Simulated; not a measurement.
# CdVO3, PBE +U: a self-consistent calculation at fixed positions

Program: an electronic-structure code (development build), plane waves with its own PAW datasets. The cell is a known structure type with other elements put in, then strained and with its atoms displaced. It was generated, and needn't be a real material.

## Input

Lengths are in Å, energies in eV and positions fractional. Keys for the starting density, mixing and convergence are left out.

```yaml
crystal:
  lattice:
    - [3.743162, -0.015517, 0.001819]
    - [-0.015517, 3.75502, 0.017288]
    - [0.002244, 0.021334, 4.655425]
  atoms:
    - { symbol: Cd, position: [0.949012, 0.038508, 0.980148] }
    - { symbol: V, position: [0.542625, 0.515501, 0.572944] }
    - { symbol: O, position: [0.57833, 0.471232, 0.219414] }
    - { symbol: O, position: [0.45719, 0.056787, 0.664019] }
    - { symbol: O, position: [0.023161, 0.506713, 0.65614] }
kpoints:
  mp_grid: { grid: [5, 5, 4], shift: [0.0, 0.0, 0.5] }
magnetization:
  spin_polarized: true
scf:
  occupations: { method: fermi_dirac }
hamiltonian:
  pseudopotentials: { kind: paw }
  xc: pbe
  hubbard: { projectors: atomic, sites: [{ species: V, l: d, u_eff: 6.08 }] }
basis:
  ecutwfc: 420
```

## Result

- Free energy: -12863.0274 eV per cell, -2572.6055 eV per atom (its zero depends on the PAW datasets)
- Energy extrapolated to zero smearing: -12863.0203 eV per cell
- Valence electrons: 51
- k-points at the start of the run: 50
- Spin: collinear
- Total spin moment of the cell: about 1.0 μB

Electrons near each atom are the smooth valence density's integral over a sphere (radii in Å: Cd 1.40, V 1.40, O 0.95). The spheres may overlap, only waves up to 11 Å⁻¹ are summed, and the values aren't ionic charges. The spin moments are the program's own, from other spheres that don't overlap.

| Atom | Electrons | Spin moment, μB |
|---|---|---|
| Cd 1 | 18.52 | 0.01 |
| V 2 | 13.88 | 0.73 |
| O 3 | 5.71 | -0.07 |
| O 4 | 5.73 | -0.04 |
| O 5 | 5.74 | -0.03 |

Eigenvalues of the Hubbard occupation matrices (spin up; spin down):

- V 2 3d: 0.36 0.39 0.48 0.53 0.97; 0.18 0.29 0.31 0.45 0.47

Long-wave Fourier components of the smooth valence density, as the integral over the cell of the density times exp(-iG·r), in electrons:

| h k l | d, Å | Re | Im |
|---|---|---|---|
| 0 0 1 | 4.655 | 2.32 | 10.5 |
| 0 1 0 | 3.755 | 0.20 | -5.22 |
| 1 0 0 | 3.743 | 1.15 | 7.57 |
| 0 1 1 | 2.936 | 19.9 | -1.02 |
| 1 0 1 | 2.918 | 20.5 | 5.61 |
| 1 0 -1 | 2.916 | 16.3 | 1.55 |
| 0 1 -1 | 2.910 | 18.9 | -5.58 |
| 1 -1 0 | 2.662 | 13.5 | 0.73 |
| 1 1 0 | 2.640 | 14.9 | -1.78 |
| 0 0 2 | 2.328 | 8.29 | -10.6 |
| 1 -1 -1 | 2.317 | 8.23 | 11.6 |
| 1 -1 1 | 2.305 | 6.45 | 3.01 |
| 1 1 1 | 2.304 | 8.67 | -3.07 |
| 1 1 -1 | 2.289 | 10.6 | 7.52 |

This state isn't known to be the ground state.
